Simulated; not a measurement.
# Lu2I2O2, r2SCAN with spin-orbit coupling: a self-consistent calculation at fixed positions

Program: an electronic-structure code (development build), plane waves with its own PAW datasets. The cell matches entry 2216822 of the Crystallography Open Database, at 1.005 times its volume per atom.

## Input

Lengths are in Å, energies in eV and positions fractional. Keys for the starting density, mixing and convergence are left out.

```yaml
crystal:
  lattice:
    - [3.865213, 0.0, 0.0]
    - [0.0, 3.865213, 0.0]
    - [0.0, 0.0, 9.204988]
  atoms:
    - { symbol: Lu, position: [0.75, 0.75, 0.38386] }
    - { symbol: Lu, position: [0.25, 0.25, 0.61614] }
    - { symbol: I, position: [0.25, 0.25, 0.17918] }
    - { symbol: I, position: [0.75, 0.75, 0.82082] }
    - { symbol: O, position: [0.75, 0.25, 0.5] }
    - { symbol: O, position: [0.25, 0.75, 0.5] }
kpoints:
  mp_grid: { grid: [5, 5, 2], shift: [0.0, 0.0, 0.5] }
magnetization:
  noncollinear: true
  spin_orbit: true
scf:
  occupations: { method: cold, width: 0.0207 }
hamiltonian:
  pseudopotentials: { kind: paw_fr }
  xc: r2scan
basis:
  ecutwfc: 500
```

## Result

- Free energy: -45619.1216 eV per cell, -7603.1869 eV per atom (its zero depends on the PAW datasets)
- Energy extrapolated to zero smearing: -45619.1216 eV per cell
- Valence electrons: 96
- k-points at the start of the run: 6
- Spin: spinor wavefunctions, with every site's spin moment under 0.01 μB

Electrons near each atom are the smooth valence density's integral over a sphere (radii in Å: Lu 1.40, I 1.40, O 0.95). The spheres may overlap, only waves up to 11 Å⁻¹ are summed, and the values aren't ionic charges.

| Atom | Electrons |
|---|---|
| Lu 1 | 22.98 |
| Lu 2 | 22.98 |
| I 3 | 15.16 |
| I 4 | 15.16 |
| O 5 | 5.82 |
| O 6 | 5.82 |

Long-wave Fourier components of the smooth valence density, as its integral over the cell times exp(-iG·r), in electrons:

| h k l | d, Å | Re | Im |
|---|---|---|---|
| 0 0 1 | 9.205 | -33.3 | 0.00 |
| 0 0 2 | 4.603 | -1.27 | 0.00 |
| 0 1 1 | 3.564 | 3.97 | 0.00 |
| 0 1 -1 | 3.564 | -3.97 | 0.00 |
| 1 0 1 | 3.564 | 3.97 | 0.00 |
| 1 0 -1 | 3.564 | -3.97 | 0.00 |
| 0 0 3 | 3.068 | -9.09 | 0.00 |
| 0 1 2 | 2.960 | -49.5 | 0.00 |
| 0 1 -2 | 2.960 | 49.5 | 0.00 |
| 1 0 2 | 2.960 | -49.5 | 0.00 |
| 1 0 -2 | 2.960 | 49.5 | 0.00 |
| 1 1 0 | 2.733 | -42.4 | 0.00 |
| 1 -1 0 | 2.733 | 42.4 | 0.00 |
| 1 1 1 | 2.620 | 7.59 | 0.00 |

This state isn't known to be the ground state.
